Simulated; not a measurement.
# Gd2Hg6Ge3, r2SCAN: a self-consistent calculation at fixed positions

Program: an electronic-structure code (development build), plane waves with its own PAW datasets. The cell is a known structure type with other elements put in, at an estimated volume. It was generated, and needn't be a real material.

## Input

Lengths are in Å, energies in eV and positions fractional. Keys for the starting density, mixing and convergence are left out.

```yaml
crystal:
  lattice:
    - [4.224197, 7.316523, 0.0]
    - [-4.224197, 7.316523, 0.0]
    - [0.0, 0.0, 4.482914]
  atoms:
    - { symbol: Gd, position: [0.3333, 0.3334, 0.0] }
    - { symbol: Gd, position: [0.6667, 0.6666, 0.0] }
    - { symbol: Hg, position: [0.7128, 0.2872, 0.5] }
    - { symbol: Hg, position: [0.2872, 0.0, 0.5] }
    - { symbol: Hg, position: [0.0, 0.7128, 0.5] }
    - { symbol: Ge, position: [0.3871, 0.6129, 0.5] }
    - { symbol: Ge, position: [0.6129, 0.0, 0.5] }
    - { symbol: Ge, position: [0.0, 0.3871, 0.5] }
    - { symbol: Hg, position: [0.1916, 0.8084, 0.0] }
    - { symbol: Hg, position: [0.8084, 0.0, 0.0] }
    - { symbol: Hg, position: [0.0, 0.1916, 0.0] }
kpoints:
  mp_grid: { grid: [3, 3, 4], shift: [0.0, 0.0, 0.5] }
magnetization:
  spin_polarized: false
scf:
  occupations: { method: methfessel_paxton, width: 0.0934 }
hamiltonian:
  pseudopotentials: { kind: paw }
  xc: r2scan
basis:
  ecutwfc: 500
```

## Result

- Free energy: -114554.1701 eV per cell, -10414.0155 eV per atom (its zero depends on the PAW datasets)
- Energy extrapolated to zero smearing: -114554.1711 eV per cell
- Valence electrons: 198
- k-points at the start of the run: 18 (the crystal's symmetry wasn't imposed)
- Spin: not polarised

Electrons near each atom are the smooth valence density's integral over a sphere (radii in Å: Gd 1.40, Hg 1.40, Ge 1.40). The spheres may overlap, only waves up to 11 Å⁻¹ are summed, and the values aren't ionic charges.

| Atom | Electrons |
|---|---|
| Gd 1 | 15.70 |
| Gd 2 | 15.70 |
| Hg 3 | 18.60 |
| Hg 4 | 18.60 |
| Hg 5 | 18.60 |
| Ge 6 | 12.83 |
| Ge 7 | 12.83 |
| Ge 8 | 12.83 |
| Hg 9 | 18.67 |
| Hg 10 | 18.67 |
| Hg 11 | 18.67 |

Long-wave Fourier components of the smooth valence density, as its integral over the cell times exp(-iG·r), in electrons:

| h k l | d, Å | Re | Im |
|---|---|---|---|
| 0 1 0 | 7.316 | 18.5 | 0.00 |
| 1 0 0 | 7.316 | 18.6 | 0.00 |
| 1 1 0 | 7.316 | 18.6 | 0.00 |
| 0 0 1 | 4.483 | -7.69 | 0.00 |
| 1 -1 0 | 4.224 | -10.7 | 7.43 |
| 1 2 0 | 4.224 | -10.7 | 7.43 |
| 2 1 0 | 4.224 | -10.7 | -7.43 |
| 0 1 1 | 3.822 | 10.7 | 0.00 |
| 0 1 -1 | 3.822 | 10.7 | 0.00 |
| 1 0 1 | 3.822 | 10.7 | 0.00 |
| 1 0 -1 | 3.822 | 10.7 | 0.00 |
| 1 1 1 | 3.822 | 10.7 | 0.00 |
| 1 1 -1 | 3.822 | 10.7 | 0.00 |
| 0 2 0 | 3.658 | -16.5 | 0.00 |

This state isn't known to be the ground state.
